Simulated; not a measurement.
# AgSm, a composed functional: a self-consistent calculation at fixed positions

Program: an electronic-structure code (development build), plane waves with its own PAW datasets. The cell is a known structure type with other elements put in, at an estimated volume. It was generated, and needn't be a real material.

## Input

Lengths are in Å, energies in eV and positions fractional. Keys for the starting density, mixing and convergence are left out.

```yaml
crystal:
  lattice:
    - [3.64800346, 0.0, 0.0]
    - [0.0, 3.64800346, 0.0]
    - [0.0, 0.0, 3.64800346]
  atoms:
    - { symbol: Ag, position: [0.0, 0.0, 0.0] }
    - { symbol: Sm, position: [0.5, 0.5, 0.5] }
kpoints:
  mp_grid: { grid: [5, 5, 5], shift: [0.5, 0.5, 0.5] }
magnetization:
  spin_polarized: false
scf:
  occupations: { method: gaussian, width: 0.0189 }
hamiltonian:
  pseudopotentials: { kind: paw }
  xc: { exchange: r2scan, correlation: pbe }
basis:
  ecutwfc: 500
```

## Result

- Free energy: -15856.0423 eV per cell, -7928.0212 eV per atom (its zero depends on the PAW datasets)
- Energy extrapolated to zero smearing: -15856.0421 eV per cell
- Valence electrons: 35
- k-points at the start of the run: 63 (the crystal's symmetry wasn't imposed)
- Spin: not polarised

Electrons near each atom are the smooth valence density's integral over a sphere (radii in Å: Ag 1.40, Sm 1.40). The spheres may overlap, only waves up to 11 Å⁻¹ are summed, and the values aren't ionic charges.

| Atom | Electrons |
|---|---|
| Ag 1 | 18.16 |
| Sm 2 | 13.75 |

Long-wave Fourier components of the smooth valence density, as its integral over the cell times exp(-iG·r), in electrons:

| h k l | d, Å | Re | Im |
|---|---|---|---|
| 0 0 1 | 3.648 | 4.09 | 0.00 |
| 0 1 0 | 3.648 | 4.08 | 0.00 |
| 1 0 0 | 3.648 | 4.09 | 0.00 |
| 0 1 1 | 2.579 | 18.6 | 0.00 |
| 0 1 -1 | 2.579 | 18.5 | 0.00 |
| 1 0 1 | 2.579 | 18.6 | 0.00 |
| 1 0 -1 | 2.579 | 18.6 | 0.00 |
| 1 1 0 | 2.579 | 18.6 | 0.00 |
| 1 -1 0 | 2.579 | 18.6 | 0.00 |
| 1 1 1 | 2.106 | 3.13 | 0.00 |
| 1 1 -1 | 2.106 | 3.16 | 0.00 |
| 1 -1 1 | 2.106 | 3.16 | 0.00 |
| 1 -1 -1 | 2.106 | 3.13 | 0.00 |
| 0 0 2 | 1.824 | 11.5 | 0.00 |

This state isn't known to be the ground state.
